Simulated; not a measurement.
# Cd4Mn4Sb4, PBE: a self-consistent calculation at fixed positions

Program: an electronic-structure code (development build), plane waves with its own PAW datasets. The cell is a known structure type with other elements put in, then strained and with its atoms displaced. It was generated, and needn't be a real material.

## Input

Lengths are in Å, energies in eV and positions fractional. Keys for the starting density, mixing and convergence are left out.

```yaml
crystal:
  lattice:
    - [7.733542, -0.005715, -0.030395]
    - [-0.003414, 4.583791, -0.014148]
    - [-0.031648, -0.024658, 8.053677]
  atoms:
    - { symbol: Cd, position: [0.885586, 0.76366, 0.401404] }
    - { symbol: Cd, position: [0.611428, 0.182517, 0.918721] }
    - { symbol: Cd, position: [0.367181, 0.709305, 0.106393] }
    - { symbol: Cd, position: [0.098319, 0.175714, 0.581928] }
    - { symbol: Mn, position: [0.538892, 0.734232, 0.688638] }
    - { symbol: Mn, position: [0.051941, 0.289543, 0.21723] }
    - { symbol: Mn, position: [0.040019, 0.801177, 0.819623] }
    - { symbol: Mn, position: [0.452556, 0.275299, 0.320575] }
    - { symbol: Sb, position: [0.711554, 0.843736, 0.11367] }
    - { symbol: Sb, position: [0.79887, 0.218867, 0.611581] }
    - { symbol: Sb, position: [0.210503, 0.757562, 0.395813] }
    - { symbol: Sb, position: [0.289041, 0.31378, 0.91934] }
kpoints:
  mp_grid: { grid: [3, 4, 3], shift: [0.0, 0.5, 0.0] }
magnetization:
  spin_polarized: false
scf:
  occupations: { method: fermi_dirac }
  lower_state_search: "off"
hamiltonian:
  pseudopotentials: { kind: paw }
  xc: pbe
basis:
  ecutwfc: 420
```

## Result

- Free energy: -74531.8975 eV per cell, -6210.9915 eV per atom (its zero depends on the PAW datasets)
- Energy extrapolated to zero smearing: -74531.3508 eV per cell
- Valence electrons: 200
- k-points at the start of the run: 18
- Spin: not polarised

Electrons near each atom are the smooth valence density's integral over a sphere (radii in Å: Cd 1.40, Mn 1.40, Sb 1.40). The spheres may overlap, only waves up to 11 Å⁻¹ are summed, and the values aren't ionic charges.

| Atom | Electrons |
|---|---|
| Cd 1 | 18.97 |
| Cd 2 | 19.08 |
| Cd 3 | 19.05 |
| Cd 4 | 19.13 |
| Mn 5 | 13.85 |
| Mn 6 | 13.99 |
| Mn 7 | 13.92 |
| Mn 8 | 13.93 |
| Sb 9 | 13.28 |
| Sb 10 | 13.26 |
| Sb 11 | 13.28 |
| Sb 12 | 13.24 |

Long-wave Fourier components of the smooth valence density, as its integral over the cell times exp(-iG·r), in electrons:

| h k l | d, Å | Re | Im |
|---|---|---|---|
| 0 0 1 | 8.053 | -2.01 | -6.65 |
| 1 0 0 | 7.733 | 3.20 | -9.27 |
| 1 0 -1 | 5.600 | -25.3 | -3.67 |
| 1 0 1 | 5.556 | -46.8 | -3.58 |
| 0 1 0 | 4.584 | 13.9 | 1.62 |
| 0 0 2 | 4.027 | 2.02 | 3.11 |
| 0 1 -1 | 3.994 | -16.8 | -10.8 |
| 0 1 1 | 3.973 | 9.47 | 9.92 |
| 1 -1 0 | 3.946 | 11.7 | 15.0 |
| 1 1 0 | 3.941 | 5.60 | 16.0 |
| 2 0 0 | 3.867 | 11.4 | -9.87 |
| 1 0 -2 | 3.583 | -7.73 | -1.47 |
| 1 0 2 | 3.560 | 5.62 | 5.27 |
| 1 1 -1 | 3.553 | -10.9 | 6.57 |

This state isn't known to be the ground state.
